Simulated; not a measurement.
# Cs2InNaF6, PBE: a self-consistent calculation at fixed positions

Program: an electronic-structure code (development build), plane waves with its own PAW datasets. The cell is strained, with displaced atoms. It was generated, and needn't be a real material.

## Input

Lengths are in Å, energies in eV and positions fractional. Keys for the starting density, mixing and convergence are left out.

```yaml
crystal:
  lattice:
    - [-0.007876, 4.537399, 4.532619]
    - [4.529615, -0.005831, 4.530575]
    - [4.530932, 4.536672, -0.007148]
  atoms:
    - { symbol: Cs, position: [0.244462, 0.242672, 0.252599] }
    - { symbol: Cs, position: [0.735484, 0.752631, 0.754051] }
    - { symbol: In, position: [0.006713, 0.999615, 0.998407] }
    - { symbol: Na, position: [0.50677, 0.484832, 0.497006] }
    - { symbol: F, position: [0.768167, 0.231522, 0.226581] }
    - { symbol: F, position: [0.229273, 0.759818, 0.232653] }
    - { symbol: F, position: [0.222111, 0.769622, 0.774843] }
    - { symbol: F, position: [0.774881, 0.240327, 0.754872] }
    - { symbol: F, position: [0.22978, 0.2303, 0.768477] }
    - { symbol: F, position: [0.761233, 0.767781, 0.234967] }
kpoints:
  mp_grid: { grid: [4, 4, 4], shift: [0.5, 0.0, 0.5] }
magnetization:
  spin_polarized: false
scf:
  occupations: { method: fermi_dirac }
  lower_state_search: "off"
hamiltonian:
  pseudopotentials: { kind: paw }
  xc: pbe
basis:
  ecutwfc: 420
```

## Result

- Free energy: -23286.6275 eV per cell, -2328.6627 eV per atom (its zero depends on the PAW datasets)
- Energy extrapolated to zero smearing: -23286.6275 eV per cell
- Valence electrons: 82
- k-points at the start of the run: 32
- Spin: not polarised

Electrons near each atom are the smooth valence density's integral over a sphere (radii in Å: Cs 1.40, In 1.40, Na 1.40, F 0.96). The spheres may overlap, only waves up to 11 Å⁻¹ are summed, and the values aren't ionic charges.

| Atom | Electrons |
|---|---|
| Cs 1 | 6.70 |
| Cs 2 | 6.70 |
| In 3 | 11.66 |
| Na 4 | 8.24 |
| F 5 | 6.70 |
| F 6 | 6.70 |
| F 7 | 6.70 |
| F 8 | 6.69 |
| F 9 | 6.71 |
| F 10 | 6.68 |

Long-wave Fourier components of the smooth valence density, as its integral over the cell times exp(-iG·r), in electrons:

| h k l | d, Å | Re | Im |
|---|---|---|---|
| 1 0 0 | 5.242 | 7.21 | -0.02 |
| 0 0 1 | 5.241 | 6.82 | -0.04 |
| 0 1 0 | 5.239 | 6.80 | -0.70 |
| 1 1 1 | 5.230 | 7.51 | -0.70 |
| 1 0 1 | 4.540 | 19.7 | -0.71 |
| 1 1 0 | 4.535 | 19.6 | -1.07 |
| 0 1 1 | 4.534 | 19.8 | 1.59 |
| 1 -1 0 | 3.211 | 10.6 | -0.95 |
| 0 1 -1 | 3.210 | 10.4 | 0.98 |
| 1 0 -1 | 3.210 | 10.7 | -1.69 |
| 2 1 1 | 3.207 | 10.7 | 0.33 |
| 1 1 2 | 3.206 | 10.8 | -0.07 |
| 1 2 1 | 3.203 | 10.5 | 1.16 |
| 1 -1 1 | 2.739 | -0.06 | 0.49 |

This state isn't known to be the ground state.
